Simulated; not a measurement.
# Lu2Rh2, a composed functional: a self-consistent calculation at fixed positions

Program: an electronic-structure code (development build), plane waves with its own PAW datasets. The cell is a known structure type with other elements put in, at an estimated volume. It was generated, and needn't be a real material.

## Input

Lengths are in Å, energies in eV and positions fractional. Keys for the starting density, mixing and convergence are left out.

```yaml
crystal:
  lattice:
    - [4.945542, 0.0, 0.0]
    - [0.0, 3.084658, 0.0]
    - [0.0, 0.0, 5.27232]
  atoms:
    - { symbol: Lu, position: [0.25, 0.0, 0.182] }
    - { symbol: Lu, position: [0.75, 0.0, 0.818] }
    - { symbol: Rh, position: [0.25, 0.5, 0.672] }
    - { symbol: Rh, position: [0.75, 0.5, 0.328] }
kpoints:
  mp_grid: { grid: [4, 6, 4], shift: [0.0, 0.5, 0.0] }
magnetization:
  spin_polarized: false
scf:
  occupations: { method: gaussian, width: 0.1008 }
  lower_state_search: "off"
hamiltonian:
  pseudopotentials: { kind: paw }
  xc:
    exchange: { pbe: { weight: 1.0, kappa: 1.156, mu: 0.2077 } }
    correlation: lyp
basis:
  ecutwfc: 420
```

## Result

- Free energy: -42217.4531 eV per cell, -10554.3633 eV per atom (its zero depends on the PAW datasets)
- Energy extrapolated to zero smearing: -42217.4460 eV per cell
- Valence electrons: 84
- k-points at the start of the run: 27
- Spin: not polarised

Electrons near each atom are the smooth valence density's integral over a sphere (radii in Å: Lu 1.40, Rh 1.40). The spheres may overlap, only waves up to 11 Å⁻¹ are summed, and the values aren't ionic charges.

| Atom | Electrons |
|---|---|
| Lu 1 | 22.98 |
| Lu 2 | 22.98 |
| Rh 3 | 16.20 |
| Rh 4 | 16.20 |

Long-wave Fourier components of the smooth valence density, as the integral over the cell of the density times exp(-iG·r), in electrons:

| h k l | d, Å | Re | Im |
|---|---|---|---|
| 0 0 1 | 5.272 | 4.23 | 0.00 |
| 1 0 1 | 3.607 | -12.6 | 0.00 |
| 1 0 -1 | 3.607 | 12.6 | 0.00 |
| 0 1 0 | 3.085 | 12.9 | 0.00 |
| 0 1 1 | 2.663 | 22.2 | 0.00 |
| 0 1 -1 | 2.663 | 22.2 | 0.00 |
| 0 0 2 | 2.636 | -31.4 | 0.00 |
| 2 0 0 | 2.473 | -47.9 | 0.00 |
| 1 1 1 | 2.344 | -41.1 | 0.00 |
| 1 1 -1 | 2.344 | 41.1 | 0.00 |
| 1 -1 1 | 2.344 | -41.1 | 0.00 |
| 1 -1 -1 | 2.344 | 41.1 | 0.00 |
| 1 0 2 | 2.326 | -35.3 | 0.00 |
| 1 0 -2 | 2.326 | 35.3 | 0.00 |

This state isn't known to be the ground state.
